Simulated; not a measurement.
# Y2, r2SCAN: a self-consistent calculation at fixed positions

Program: an electronic-structure code (development build), plane waves with its own PAW datasets. The system is an isolated atom, molecule or cluster in a periodic box.

## Input

Lengths are in Å, energies in eV and positions fractional. Keys for the starting density, mixing and convergence are left out.

```yaml
crystal:
  lattice:
    - [12.290192, 0.0, 0.0]
    - [0.0, 13.80854, 0.0]
    - [0.0, 0.0, 14.272405]
  atoms:
    - { symbol: "Y", position: [0.390021, 0.03871, 0.383634] }
    - { symbol: "Y", position: [0.231095, 0.869202, 0.153102] }
kpoints:
  mp_grid: { grid: [1, 1, 1], shift: [0.0, 0.0, 0.0] }
magnetization:
  spin_polarized: false
scf:
  occupations: { method: methfessel_paxton, width: 0.1117 }
  lower_state_search: "off"
hamiltonian:
  pseudopotentials: { kind: paw }
  xc: r2scan
basis:
  ecutwfc: 500
```

## Result

- Free energy: -7710.6562 eV per cell, -3855.3281 eV per atom (its zero depends on the PAW datasets)
- Energy extrapolated to zero smearing: -7710.6667 eV per cell
- Valence electrons: 22
- k-points at the start of the run: 1
- Spin: not polarised

Electrons near each atom are the smooth valence density's integral over a sphere (radii in Å: Y 1.40). The spheres may overlap, only waves up to 11 Å⁻¹ are summed, and the values aren't ionic charges.

| Atom | Electrons |
|---|---|
| Y 1 | 8.63 |
| Y 2 | 8.63 |

Long-wave Fourier components of the smooth valence density, as its integral over the cell times exp(-iG·r), in electrons:

| h k l | d, Å | Re | Im |
|---|---|---|---|
| 0 0 1 | 14.272 | -1.81 | -15.6 |
| 0 1 0 | 13.809 | 17.2 | 5.13 |
| 1 0 0 | 12.290 | -6.71 | -16.8 |
| 0 1 1 | 9.924 | 1.08 | -6.13 |
| 0 1 -1 | 9.924 | -7.69 | 18.0 |
| 1 0 1 | 9.313 | -5.95 | 3.22 |
| 1 0 -1 | 9.313 | 18.5 | -5.02 |
| 1 1 0 | 9.181 | -0.92 | -10.1 |
| 1 -1 0 | 9.181 | -12.1 | -15.3 |
| 1 1 1 | 7.721 | 3.27 | -0.69 |
| 1 1 -1 | 7.721 | 17.9 | 0.43 |
| 1 -1 1 | 7.721 | -10.2 | 10.2 |
| 1 -1 -1 | 7.721 | 11.6 | -7.20 |
| 0 0 2 | 7.136 | -2.30 | 0.54 |

This state isn't known to be the ground state.
